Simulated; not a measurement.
# F6HfPb, r2SCAN: a self-consistent calculation at fixed positions

Program: an electronic-structure code (development build), plane waves with its own PAW datasets. The cell is a known structure type with other elements put in, at an estimated volume. It was generated, and needn't be a real material.

## Input

Lengths are in Å, energies in eV and positions fractional. Keys for the starting density, mixing and convergence are left out.

```yaml
crystal:
  lattice:
    - [4.769206, 0.0, 0.0]
    - [-0.567172, 4.735362, 0.0]
    - [-0.567172, -0.63916, 4.692028]
  atoms:
    - { symbol: F, position: [0.272, 0.272, 0.861] }
    - { symbol: F, position: [0.861, 0.272, 0.272] }
    - { symbol: F, position: [0.272, 0.861, 0.272] }
    - { symbol: F, position: [0.728, 0.728, 0.139] }
    - { symbol: F, position: [0.728, 0.139, 0.728] }
    - { symbol: F, position: [0.139, 0.728, 0.728] }
    - { symbol: Hf, position: [0.5, 0.5, 0.5] }
    - { symbol: Pb, position: [0.0, 0.0, 0.0] }
kpoints:
  mp_grid: { grid: [4, 4, 4], shift: [0.0, 0.0, 0.0] }
magnetization:
  spin_polarized: false
scf:
  occupations: { method: methfessel_paxton, width: 0.0107 }
  lower_state_search: "off"
hamiltonian:
  pseudopotentials: { kind: paw }
  xc: r2scan
basis:
  ecutwfc: 500
```

## Result

- Free energy: -32510.4675 eV per cell, -4063.8084 eV per atom (its zero depends on the PAW datasets)
- Energy extrapolated to zero smearing: -32510.4675 eV per cell
- Valence electrons: 82
- k-points at the start of the run: 13
- Spin: not polarised

Electrons near each atom are the smooth valence density's integral over a sphere (radii in Å: F 0.96, Hf 1.40, Pb 1.40). The spheres may overlap, only waves up to 11 Å⁻¹ are summed, and the values aren't ionic charges.

| Atom | Electrons |
|---|---|
| F 1 | 6.80 |
| F 2 | 6.80 |
| F 3 | 6.80 |
| F 4 | 6.80 |
| F 5 | 6.80 |
| F 6 | 6.80 |
| Hf 7 | 23.39 |
| Pb 8 | 12.97 |

Long-wave Fourier components of the smooth valence density, as its integral over the cell times exp(-iG·r), in electrons:

| h k l | d, Å | Re | Im |
|---|---|---|---|
| 0 0 1 | 4.692 | -6.25 | 0.00 |
| 1 0 0 | 4.692 | -6.25 | 0.00 |
| 0 1 0 | 4.692 | -6.25 | 0.00 |
| 0 1 -1 | 3.567 | 19.4 | 0.00 |
| 1 0 -1 | 3.567 | 19.4 | 0.00 |
| 1 -1 0 | 3.567 | 19.4 | 0.00 |
| 0 1 1 | 3.114 | 29.3 | 0.00 |
| 1 0 1 | 3.114 | 29.3 | 0.00 |
| 1 1 0 | 3.114 | 29.3 | 0.00 |
| 1 -1 -1 | 2.840 | -0.40 | 0.00 |
| 1 1 -1 | 2.840 | -0.40 | 0.00 |
| 1 -1 1 | 2.840 | -0.40 | 0.00 |
| 1 1 1 | 2.404 | -32.2 | 0.00 |
| 0 0 2 | 2.346 | 0.26 | 0.00 |

This state isn't known to be the ground state.
